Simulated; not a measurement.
# Mo4Rb2Mn, a composed functional: a self-consistent calculation at fixed positions

Program: an electronic-structure code (development build), plane waves with its own PAW datasets. The cell is a known structure type with other elements put in, at an estimated volume. It was generated, and needn't be a real material.

## Input

Lengths are in Å, energies in eV and positions fractional. Keys for the starting density, mixing and convergence are left out.

```yaml
crystal:
  lattice:
    - [0.0, 4.713709, 0.0]
    - [4.713709, 0.0, 0.0]
    - [2.356854, 2.356854, -7.5326]
  atoms:
    - { symbol: Mo, position: [0.1546, 0.1546, 0.6908] }
    - { symbol: Mo, position: [0.8454, 0.8454, 0.3092] }
    - { symbol: Rb, position: [0.3551, 0.3551, 0.2898] }
    - { symbol: Rb, position: [0.6449, 0.6449, 0.7102] }
    - { symbol: Mo, position: [0.5, 0.0, 0.0] }
    - { symbol: Mo, position: [0.0, 0.5, 0.0] }
    - { symbol: Mn, position: [0.0, 0.0, 0.0] }
kpoints:
  mp_grid: { grid: [2, 2, 1], shift: [0, 0, 0] }
magnetization:
  spin_polarized: false
scf:
  occupations: { method: cold, width: 0.0338 }
hamiltonian:
  pseudopotentials: { kind: paw }
  xc:
    exchange: pbe
    correlation: pbe
    exx: { coeff: 0.246, omega: 0.152 }
basis:
  ecutwfc: 420
```

## Result

The hybrid ran on the mesh above. Its free energy and density were then corrected to a 4×4×3 mesh, by adding the change that a PBE run showed between the two meshes.

- Free energy: -30250.2388 eV per cell, -4321.4627 eV per atom (its zero depends on the PAW datasets)
- Valence electrons: 89
- k-points at the start of the run: 3
- Spin: not polarised

Electrons near each atom are the smooth valence density's integral over a sphere (radii in Å: Mo 1.40, Rb 1.40, Mn 1.40). The spheres may overlap, only waves up to 11 Å⁻¹ are summed, and the values aren't ionic charges.

| Atom | Electrons |
|---|---|
| Mo 1 | 12.40 |
| Mo 2 | 12.40 |
| Rb 3 | 7.62 |
| Rb 4 | 7.62 |
| Mo 5 | 12.46 |
| Mo 6 | 12.46 |
| Mn 7 | 15.75 |

Long-wave Fourier components of the smooth valence density, as its integral over the cell times exp(-iG·r), in electrons:

| h k l | d, Å | Re | Im |
|---|---|---|---|
| 0 0 1 | 7.533 | 26.4 | 0.00 |
| 0 1 1 | 4.499 | 17.1 | 0.00 |
| 1 0 1 | 4.499 | 17.1 | 0.00 |
| 0 1 0 | 4.499 | 17.1 | 0.00 |
| 1 0 0 | 4.499 | 17.1 | 0.00 |
| 0 0 2 | 3.766 | 6.91 | 0.00 |
| 0 1 2 | 3.437 | 3.32 | 0.00 |
| 1 0 2 | 3.437 | 3.32 | 0.00 |
| 0 1 -1 | 3.437 | 3.27 | 0.00 |
| 1 0 -1 | 3.437 | 3.27 | 0.00 |
| 1 -1 0 | 3.333 | 20.3 | 0.00 |
| 1 1 1 | 3.333 | 20.5 | 0.00 |
| 1 -1 1 | 3.048 | -12.5 | 0.00 |
| 1 -1 -1 | 3.048 | -12.5 | 0.00 |

This state isn't known to be the ground state.
